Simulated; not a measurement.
# N2HoTl2, a composed functional: a self-consistent calculation at fixed positions

Program: an electronic-structure code (development build), plane waves with its own PAW datasets. The cell is a known structure type with other elements put in, at an estimated volume. It was generated, and needn't be a real material.

## Input

Lengths are in Å, energies in eV and positions fractional. Keys for the starting density, mixing and convergence are left out.

```yaml
crystal:
  lattice:
    - [0.0, 4.395252, 0.0]
    - [4.395252, 0.0, 0.0]
    - [2.197626, 2.197626, -5.27687]
  atoms:
    - { symbol: "N", position: [0.75, 0.25, 0.5] }
    - { symbol: "N", position: [0.25, 0.75, 0.5] }
    - { symbol: Ho, position: [0.0, 0.0, 0.0] }
    - { symbol: Tl, position: [0.375, 0.375, 0.25] }
    - { symbol: Tl, position: [0.625, 0.625, 0.75] }
kpoints:
  mp_grid: { grid: [5, 5, 4], shift: [0.0, 0.0, 0.0] }
magnetization:
  spin_polarized: false
scf:
  occupations: { method: fermi_dirac }
  lower_state_search: "off"
hamiltonian:
  pseudopotentials: { kind: paw }
  xc:
    exchange: { pbe: { weight: 1.0, kappa: 1.103, mu: 0.2235 } }
    correlation: pbe
basis:
  ecutwfc: 420
```

## Result

- Free energy: -35012.0014 eV per cell, -7002.4003 eV per atom (its zero depends on the PAW datasets)
- Energy extrapolated to zero smearing: -35011.6238 eV per cell
- Valence electrons: 57
- k-points at the start of the run: 33
- Spin: not polarised

Electrons near each atom are the smooth valence density's integral over a sphere (radii in Å: N 1.02, Ho 1.40, Tl 1.40). The spheres may overlap, only waves up to 11 Å⁻¹ are summed, and the values aren't ionic charges.

| Atom | Electrons |
|---|---|
| N 1 | 4.42 |
| N 2 | 4.42 |
| Ho 3 | 18.85 |
| Tl 4 | 11.33 |
| Tl 5 | 11.33 |

Long-wave Fourier components of the smooth valence density, as its integral over the cell times exp(-iG·r), in electrons:

| h k l | d, Å | Re | Im |
|---|---|---|---|
| 0 0 1 | 5.277 | 8.61 | 0.00 |
| 0 1 0 | 4.057 | 3.31 | 0.00 |
| 0 1 1 | 4.057 | 3.31 | 0.00 |
| 1 0 0 | 4.057 | 3.31 | 0.00 |
| 1 0 1 | 4.057 | 3.31 | 0.00 |
| 1 1 1 | 3.108 | 21.2 | 0.00 |
| 1 -1 0 | 3.108 | 21.2 | 0.00 |
| 0 1 2 | 2.747 | 21.5 | 0.00 |
| 0 1 -1 | 2.747 | 21.5 | 0.00 |
| 1 0 2 | 2.747 | 21.5 | 0.00 |
| 1 0 -1 | 2.747 | 21.5 | 0.00 |
| 1 1 0 | 2.678 | 18.7 | 0.00 |
| 1 1 2 | 2.678 | 18.7 | 0.00 |
| 1 -1 1 | 2.678 | 18.7 | 0.00 |

This state isn't known to be the ground state.
